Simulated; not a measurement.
# SeO2Nd2, r2SCAN: a self-consistent calculation at fixed positions

Program: an electronic-structure code (development build), plane waves with its own PAW datasets. The cell is a known structure type with other elements put in, then strained and with its atoms displaced. It was generated, and needn't be a real material.

## Input

Lengths are in Å, energies in eV and positions fractional. Keys for the starting density, mixing and convergence are left out.

```yaml
crystal:
  lattice:
    - [-0.048192, 3.880856, 0.024497]
    - [3.935746, -0.048192, -0.016572]
    - [1.97003, 1.877525, -6.27613]
  atoms:
    - { symbol: Se, position: [0.989063, 0.018291, 0.020894] }
    - { symbol: O, position: [0.250396, 0.751108, 0.495905] }
    - { symbol: O, position: [0.750885, 0.267052, 0.496568] }
    - { symbol: Nd, position: [0.344317, 0.34447, 0.315756] }
    - { symbol: Nd, position: [0.618919, 0.652143, 0.700641] }
kpoints:
  mp_grid: { grid: [5, 5, 3], shift: [0.5, 0.5, 0.5] }
magnetization:
  spin_polarized: false
scf:
  occupations: { method: fermi_dirac }
  lower_state_search: standard
hamiltonian:
  pseudopotentials: { kind: paw }
  xc: r2scan
basis:
  ecutwfc: 500
```

## Result

- Free energy: -21311.0133 eV per cell, -4262.2027 eV per atom (its zero depends on the PAW datasets)
- Energy extrapolated to zero smearing: -21310.6747 eV per cell
- Valence electrons: 56
- k-points at the start of the run: 38
- Spin: not polarised

Electrons near each atom are the smooth valence density's integral over a sphere (radii in Å: Se 1.40, O 0.95, Nd 1.40). The spheres may overlap, only waves up to 11 Å⁻¹ are summed, and the values aren't ionic charges.

| Atom | Electrons |
|---|---|
| Se 1 | 15.05 |
| O 2 | 5.77 |
| O 3 | 5.77 |
| Nd 4 | 11.63 |
| Nd 5 | 11.55 |

Long-wave Fourier components of the smooth valence density, as its integral over the cell times exp(-iG·r), in electrons:

| h k l | d, Å | Re | Im |
|---|---|---|---|
| 0 0 1 | 6.280 | -4.97 | -1.79 |
| 0 1 1 | 3.764 | 3.23 | -2.69 |
| 0 1 0 | 3.746 | 2.49 | -1.52 |
| 1 0 0 | 3.720 | 1.82 | -0.38 |
| 1 0 1 | 3.694 | 4.48 | -1.28 |
| 0 0 2 | 3.140 | 9.93 | -1.41 |
| 0 1 2 | 2.879 | 21.4 | -5.03 |
| 1 0 -1 | 2.863 | 21.9 | 4.02 |
| 0 1 -1 | 2.856 | 22.9 | 0.86 |
| 1 0 2 | 2.828 | 22.4 | -1.87 |
| 1 -1 0 | 2.797 | 13.3 | 2.69 |
| 1 1 1 | 2.729 | 12.9 | -0.62 |
| 1 -1 -1 | 2.569 | 14.7 | 2.80 |
| 1 -1 1 | 2.541 | 13.0 | 0.89 |

This state isn't known to be the ground state.
